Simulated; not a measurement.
# O6Ba2Cr2, PBE +U: a self-consistent calculation at fixed positions

Program: an electronic-structure code (development build), plane waves with its own PAW datasets. The cell is a known structure type with other elements put in, at an estimated volume. It was generated, and needn't be a real material.

## Input

Lengths are in Å, energies in eV and positions fractional. Keys for the starting density, mixing and convergence are left out.

```yaml
crystal:
  lattice:
    - [8.100446, 0.0, 0.0]
    - [0.0, 4.050223, 0.0]
    - [0.0, 0.0, 4.050223]
  atoms:
    - { symbol: O, position: [0.0, 0.5, 0.5] }
    - { symbol: O, position: [0.5, 0.5, 0.5] }
    - { symbol: O, position: [0.25, 0.0, 0.5] }
    - { symbol: O, position: [0.75, 0.0, 0.5] }
    - { symbol: O, position: [0.25, 0.5, 0.0] }
    - { symbol: O, position: [0.75, 0.5, 0.0] }
    - { symbol: Ba, position: [0.0, 0.0, 0.0] }
    - { symbol: Ba, position: [0.5, 0.0, 0.0] }
    - { symbol: Cr, position: [0.25, 0.5, 0.5], spin: 3.0 }
    - { symbol: Cr, position: [0.75, 0.5, 0.5], spin: 3.0 }
kpoints:
  mp_grid: { grid: [3, 5, 5], shift: [0.0, 0.0, 0.0] }
magnetization:
  spin_polarized: true
scf:
  occupations: { method: fermi_dirac }
hamiltonian:
  pseudopotentials: { kind: paw }
  xc: pbe
  hubbard:
    sites: [{ species: Cr, l: d, u_eff: 2.03 }]
    projectors: all-electron-ortho-atomic
basis:
  ecutwfc: 420
```

## Result

- Free energy: -22063.4425 eV per cell, -2206.3442 eV per atom (its zero depends on the PAW datasets)
- Energy extrapolated to zero smearing: -22063.3256 eV per cell
- Valence electrons: 84
- k-points at the start of the run: 12
- Spin: collinear
- Total spin moment of the cell: about 4.0 μB

Electrons near each atom are the smooth valence density's integral over a sphere (radii in Å: O 0.95, Ba 1.40, Cr 1.40). The spheres may overlap, only waves up to 11 Å⁻¹ are summed, and the values aren't ionic charges. The spin moments are the program's own, from other spheres that don't overlap.

| Atom | Electrons | Spin moment, μB |
|---|---|---|
| O 1 | 5.63 | -0.11 |
| O 2 | 5.63 | -0.11 |
| O 3 | 5.63 | -0.12 |
| O 4 | 5.63 | -0.12 |
| O 5 | 5.63 | -0.12 |
| O 6 | 5.63 | -0.12 |
| Ba 7 | 7.42 | -0.01 |
| Ba 8 | 7.42 | -0.01 |
| Cr 9 | 13.69 | 2.01 |
| Cr 10 | 13.69 | 2.01 |

Long-wave Fourier components of the smooth valence density, as the integral over the cell of the density times exp(-iG·r), in electrons:

| h k l | d, Å | Re | Im |
|---|---|---|---|
| 0 0 1 | 4.050 | -21.2 | 0.00 |
| 0 1 0 | 4.050 | -21.2 | 0.00 |
| 2 0 0 | 4.050 | -21.2 | 0.00 |
| 0 1 1 | 2.864 | 15.3 | 0.00 |
| 0 1 -1 | 2.864 | 15.3 | 0.00 |
| 2 0 1 | 2.864 | 15.3 | 0.00 |
| 2 0 -1 | 2.864 | 15.3 | 0.00 |
| 2 1 0 | 2.864 | 15.3 | 0.00 |
| 2 -1 0 | 2.864 | 15.3 | 0.00 |
| 2 1 1 | 2.338 | 10.3 | 0.00 |
| 2 1 -1 | 2.338 | 10.3 | 0.00 |
| 2 -1 1 | 2.338 | 10.3 | 0.00 |
| 2 -1 -1 | 2.338 | 10.3 | 0.00 |
| 0 0 2 | 2.025 | 33.6 | 0.00 |

This state isn't known to be the ground state.
